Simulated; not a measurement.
# BePd, HSE06: a self-consistent calculation at fixed positions

Program: an electronic-structure code (development build), plane waves with its own PAW datasets. The cell matches entry 9008808 of the Crystallography Open Database, at 1.008 times its volume per atom.

## Input

Lengths are in Å, energies in eV and positions fractional. Keys for the starting density, mixing and convergence are left out.

```yaml
crystal:
  lattice:
    - [2.820962, 0.0, 0.0]
    - [0.0, 2.820962, 0.0]
    - [0.0, 0.0, 2.820962]
  atoms:
    - { symbol: Be, position: [0.0, 0.0, 0.0] }
    - { symbol: Pd, position: [0.5, 0.5, 0.5], spin: 1.0 }
kpoints:
  mp_grid: { grid: [4, 4, 4], shift: [0, 0, 0] }
magnetization:
  spin_polarized: true
scf:
  occupations: { method: fermi_dirac }
hamiltonian:
  pseudopotentials: { kind: paw }
  xc: hse06
basis:
  ecutwfc: 420
```

## Result

The hybrid ran on the mesh above. Its free energy and density were then corrected to a 6×6×6 mesh, by adding the change that a PBE run showed between the two meshes.

- Free energy: -7069.4504 eV per cell, -3534.7252 eV per atom (its zero depends on the PAW datasets)
- Valence electrons: 20
- k-points at the start of the run: 10
- Spin: collinear
- Total spin moment of the cell: about 0.3 μB

Electrons near each atom are the smooth valence density's integral over a sphere (radii in Å: Be 1.31, Pd 1.40). The spheres may overlap, only waves up to 11 Å⁻¹ are summed, and the values aren't ionic charges. The spin moments are the program's own, from other spheres that don't overlap.

| Atom | Electrons | Spin moment, μB |
|---|---|---|
| Be 1 | 2.13 | 0.04 |
| Pd 2 | 17.62 | 0.20 |

Long-wave Fourier components of the smooth valence density, as its integral over the cell times exp(-iG·r), in electrons:

| h k l | d, Å | Re | Im |
|---|---|---|---|
| 0 0 1 | 2.821 | -10.6 | 0.00 |
| 0 1 0 | 2.821 | -10.6 | 0.00 |
| 1 0 0 | 2.821 | -10.6 | 0.00 |
| 0 1 1 | 1.995 | 7.35 | 0.00 |
| 0 1 -1 | 1.995 | 7.35 | 0.00 |
| 1 0 1 | 1.995 | 7.35 | 0.00 |
| 1 0 -1 | 1.995 | 7.35 | 0.00 |
| 1 1 0 | 1.995 | 7.35 | 0.00 |
| 1 -1 0 | 1.995 | 7.35 | 0.00 |
| 1 1 1 | 1.629 | -5.16 | 0.00 |
| 1 1 -1 | 1.629 | -5.16 | 0.00 |
| 1 -1 1 | 1.629 | -5.16 | 0.00 |
| 1 -1 -1 | 1.629 | -5.16 | 0.00 |
| 0 0 2 | 1.411 | 3.51 | 0.00 |

This state isn't known to be the ground state.
